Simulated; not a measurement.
# P2Co2Nb8, PBE: a self-consistent calculation at fixed positions

Program: an electronic-structure code (development build), plane waves with its own PAW datasets. The cell is strained, with displaced atoms. It was generated, and needn't be a real material.

## Input

Lengths are in Å, energies in eV and positions fractional. Keys for the starting density, mixing and convergence are left out.

```yaml
crystal:
  lattice:
    - [5.995853, 0.013129, -0.015013]
    - [0.013129, 6.007545, 0.016913]
    - [-0.012259, 0.013811, 4.896565]
  atoms:
    - { symbol: P, position: [0.515778, 0.495609, 0.247063] }
    - { symbol: P, position: [0.502232, 0.504049, 0.761011] }
    - { symbol: Co, position: [0.993612, 0.999355, 0.239861] }
    - { symbol: Co, position: [0.005878, 0.004227, 0.749541] }
    - { symbol: Nb, position: [0.165304, 0.668574, 0.991928] }
    - { symbol: Nb, position: [0.339543, 0.168446, 0.002759] }
    - { symbol: Nb, position: [0.837397, 0.337464, 0.003814] }
    - { symbol: Nb, position: [0.658178, 0.836607, 0.999108] }
    - { symbol: Nb, position: [0.163177, 0.34185, 0.508674] }
    - { symbol: Nb, position: [0.337441, 0.839541, 0.49588] }
    - { symbol: Nb, position: [0.837392, 0.666286, 0.502092] }
    - { symbol: Nb, position: [0.665511, 0.160335, 0.512423] }
kpoints:
  mp_grid: { grid: [3, 3, 4], shift: [0.5, 0.0, 0.0] }
magnetization:
  spin_polarized: false
scf:
  occupations: { method: fermi_dirac }
  lower_state_search: "off"
hamiltonian:
  pseudopotentials: { kind: paw }
  xc: pbe
basis:
  ecutwfc: 420
```

## Result

- Free energy: -48186.8764 eV per cell, -4015.5730 eV per atom (its zero depends on the PAW datasets)
- Energy extrapolated to zero smearing: -48186.7043 eV per cell
- Valence electrons: 148
- k-points at the start of the run: 19
- Spin: not polarised

Electrons near each atom are the smooth valence density's integral over a sphere (radii in Å: P 1.39, Co 1.39, Nb 1.40). The spheres may overlap, only waves up to 11 Å⁻¹ are summed, and the values aren't ionic charges.

| Atom | Electrons |
|---|---|
| P 1 | 5.44 |
| P 2 | 5.47 |
| Co 3 | 17.46 |
| Co 4 | 17.51 |
| Nb 5 | 11.65 |
| Nb 6 | 11.66 |
| Nb 7 | 11.70 |
| Nb 8 | 11.68 |
| Nb 9 | 11.60 |
| Nb 10 | 11.62 |
| Nb 11 | 11.66 |
| Nb 12 | 11.65 |

Long-wave Fourier components of the smooth valence density, as its integral over the cell times exp(-iG·r), in electrons:

| h k l | d, Å | Re | Im |
|---|---|---|---|
| 0 1 0 | 6.007 | 23.8 | -0.03 |
| 1 0 0 | 5.996 | 23.2 | 0.40 |
| 0 0 1 | 4.896 | 1.27 | 1.38 |
| 1 1 0 | 4.253 | 15.3 | -0.27 |
| 1 -1 0 | 4.234 | 14.9 | 0.40 |
| 0 1 1 | 3.806 | 1.03 | -0.44 |
| 1 0 -1 | 3.802 | -1.18 | -0.41 |
| 0 1 -1 | 3.785 | -0.18 | -0.04 |
| 1 0 1 | 3.783 | 1.30 | 0.12 |
| 1 -1 -1 | 3.215 | 1.10 | 0.10 |
| 1 1 1 | 3.212 | 1.57 | -0.49 |
| 1 1 -1 | 3.210 | 1.22 | -0.26 |
| 1 -1 1 | 3.191 | 0.85 | -0.61 |
| 0 2 0 | 3.004 | 3.34 | 0.22 |

This state isn't known to be the ground state.
